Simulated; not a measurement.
# Al4Si4Na4, r2SCAN: a self-consistent calculation at fixed positions

Program: an electronic-structure code (development build), plane waves with its own PAW datasets. The cell is a slab in vacuum. It was generated, and needn't be a real material.

## Input

Lengths are in Å, energies in eV and positions fractional. Keys for the starting density, mixing and convergence are left out.

```yaml
crystal:
  lattice:
    - [4.002731, 0.0, 0.0]
    - [-0.291685, -7.44049, 0.0]
    - [0.0, 0.0, 23.61970191]
  atoms:
    - { symbol: Al, position: [0.727105, 0.008084, 0.45585041] }
    - { symbol: Al, position: [0.743561, 0.025222, 0.64013094] }
    - { symbol: Al, position: [0.252615, 0.98738, 0.36058387] }
    - { symbol: Al, position: [0.243526, 0.037559, 0.54330664] }
    - { symbol: Si, position: [0.234645, 0.205365, 0.45411264] }
    - { symbol: Si, position: [0.142714, 0.215304, 0.62801401] }
    - { symbol: Si, position: [0.756815, 0.760187, 0.35986906] }
    - { symbol: Si, position: [0.76402, 0.78537, 0.53972371] }
    - { symbol: Na, position: [0.275846, 0.637618, 0.4577778] }
    - { symbol: Na, position: [0.242722, 0.66984, 0.63129176] }
    - { symbol: Na, position: [0.672106, 0.359354, 0.36541272] }
    - { symbol: Na, position: [0.746471, 0.411256, 0.55789762] }
kpoints:
  mp_grid: { grid: [5, 3, 1], shift: [0.5, 0.0, 0.0] }
magnetization:
  spin_polarized: false
scf:
  occupations: { method: fermi_dirac }
  lower_state_search: "off"
hamiltonian:
  pseudopotentials: { kind: paw }
  xc: r2scan
efield:
  axis: 3
  dipole_correction: true
basis:
  ecutwfc: 500
```

## Result

- Free energy: -10669.0514 eV per cell, -889.0876 eV per atom (its zero depends on the PAW datasets)
- Energy extrapolated to zero smearing: -10668.9770 eV per cell
- Valence electrons: 64
- k-points at the start of the run: 8
- Spin: not polarised

Electrons near each atom are the smooth valence density's integral over a sphere (radii in Å: Al 1.40, Si 1.40, Na 1.40). The spheres may overlap, only waves up to 11 Å⁻¹ are summed, and the values aren't ionic charges.

| Atom | Electrons |
|---|---|
| Al 1 | 2.13 |
| Al 2 | 2.10 |
| Al 3 | 1.88 |
| Al 4 | 2.14 |
| Si 5 | 3.37 |
| Si 6 | 3.40 |
| Si 7 | 3.01 |
| Si 8 | 3.19 |
| Na 9 | 8.27 |
| Na 10 | 8.21 |
| Na 11 | 8.22 |
| Na 12 | 8.31 |

Long-wave Fourier components of the smooth valence density, as its integral over the cell times exp(-iG·r), in electrons:

| h k l | d, Å | Re | Im |
|---|---|---|---|
| 0 0 1 | 23.620 | -51.1 | 0.36 |
| 0 0 2 | 11.810 | 21.5 | -1.24 |
| 0 0 3 | 7.873 | 5.41 | 2.21 |
| 0 1 0 | 7.441 | -10.0 | 2.10 |
| 0 1 1 | 7.097 | 5.65 | -1.78 |
| 0 1 -1 | 7.097 | 11.7 | -2.02 |
| 0 1 2 | 6.295 | -1.35 | 2.02 |
| 0 1 -2 | 6.295 | -8.48 | 1.12 |
| 0 0 4 | 5.905 | -15.7 | -2.21 |
| 0 1 3 | 5.408 | -0.16 | -3.25 |
| 0 1 -3 | 5.408 | 0.19 | 0.17 |
| 0 0 5 | 4.724 | 9.71 | 0.64 |
| 0 1 4 | 4.625 | -2.61 | 4.81 |
| 0 1 -4 | 4.625 | 9.86 | -0.96 |

This state isn't known to be the ground state.
